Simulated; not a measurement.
# C6Sc2Al6, a composed functional: a self-consistent calculation at fixed positions

Program: an electronic-structure code (development build), plane waves with its own PAW datasets. The cell is strained, with displaced atoms. It was generated, and needn't be a real material.

## Input

Lengths are in Å, energies in eV and positions fractional. Keys for the starting density, mixing and convergence are left out.

```yaml
crystal:
  lattice:
    - [3.435934, -0.036525, -0.007056]
    - [-1.749598, 2.914671, 0.006091]
    - [-0.035281, 0.014798, 16.619727]
  atoms:
    - { symbol: C, position: [0.32496, 0.678976, 0.245391] }
    - { symbol: C, position: [0.614252, 0.261574, 0.752439] }
    - { symbol: C, position: [0.297724, 0.658858, 0.584774] }
    - { symbol: C, position: [0.633795, 0.330207, 0.088351] }
    - { symbol: C, position: [0.320273, 0.684369, 0.908362] }
    - { symbol: C, position: [0.649203, 0.296171, 0.414648] }
    - { symbol: Sc, position: [0.991623, 0.01296, 0.007952] }
    - { symbol: Sc, position: [0.966429, 0.968813, 0.504763] }
    - { symbol: Al, position: [0.339281, 0.638681, 0.137076] }
    - { symbol: Al, position: [0.657393, 0.307568, 0.627725] }
    - { symbol: Al, position: [0.352422, 0.695016, 0.375471] }
    - { symbol: Al, position: [0.681765, 0.29565, 0.875749] }
    - { symbol: Al, position: [0.372239, 0.714441, 0.758968] }
    - { symbol: Al, position: [0.649028, 0.34818, 0.25904] }
kpoints:
  mp_grid: { grid: [6, 6, 1], shift: [0.5, 0.5, 0.5] }
magnetization:
  spin_polarized: false
scf:
  occupations: { method: cold, width: 0.0352 }
  lower_state_search: "off"
hamiltonian:
  pseudopotentials: { kind: paw }
  xc: { exchange: r2scan, correlation: pbe }
basis:
  ecutwfc: 500
```

## Result

- Free energy: -9038.9920 eV per cell, -645.6423 eV per atom (its zero depends on the PAW datasets)
- Energy extrapolated to zero smearing: -9038.9920 eV per cell
- Valence electrons: 64
- k-points at the start of the run: 18
- Spin: not polarised

Electrons near each atom are the smooth valence density's integral over a sphere (radii in Å: C 1.06, Sc 1.40, Al 1.40). The spheres may overlap, only waves up to 11 Å⁻¹ are summed, and the values aren't ionic charges.

| Atom | Electrons |
|---|---|
| C 1 | 4.23 |
| C 2 | 4.23 |
| C 3 | 3.93 |
| C 4 | 3.90 |
| C 5 | 3.96 |
| C 6 | 3.93 |
| Sc 7 | 9.66 |
| Sc 8 | 9.75 |
| Al 9 | 3.04 |
| Al 10 | 2.76 |
| Al 11 | 2.84 |
| Al 12 | 3.05 |
| Al 13 | 3.24 |
| Al 14 | 2.86 |

Long-wave Fourier components of the smooth valence density, as its integral over the cell times exp(-iG·r), in electrons:

| h k l | d, Å | Re | Im |
|---|---|---|---|
| 0 0 1 | 16.620 | -0.06 | -0.25 |
| 0 0 2 | 8.310 | 14.1 | -1.04 |
| 0 0 3 | 5.540 | -1.44 | -0.35 |
| 0 0 4 | 4.155 | 12.2 | -2.57 |
| 0 0 5 | 3.324 | 0.29 | -0.70 |
| 1 -1 0 | 2.983 | 2.08 | 0.44 |
| 1 -1 -1 | 2.938 | 0.33 | 1.41 |
| 1 -1 1 | 2.934 | 0.68 | -0.42 |
| 1 0 0 | 2.927 | 2.66 | 0.27 |
| 0 1 0 | 2.896 | 5.77 | 0.22 |
| 1 0 -1 | 2.884 | -0.34 | -0.83 |
| 1 0 1 | 2.881 | -0.23 | -1.18 |
| 0 1 1 | 2.854 | 0.40 | -0.47 |
| 0 1 -1 | 2.852 | -0.58 | -2.24 |

This state isn't known to be the ground state.
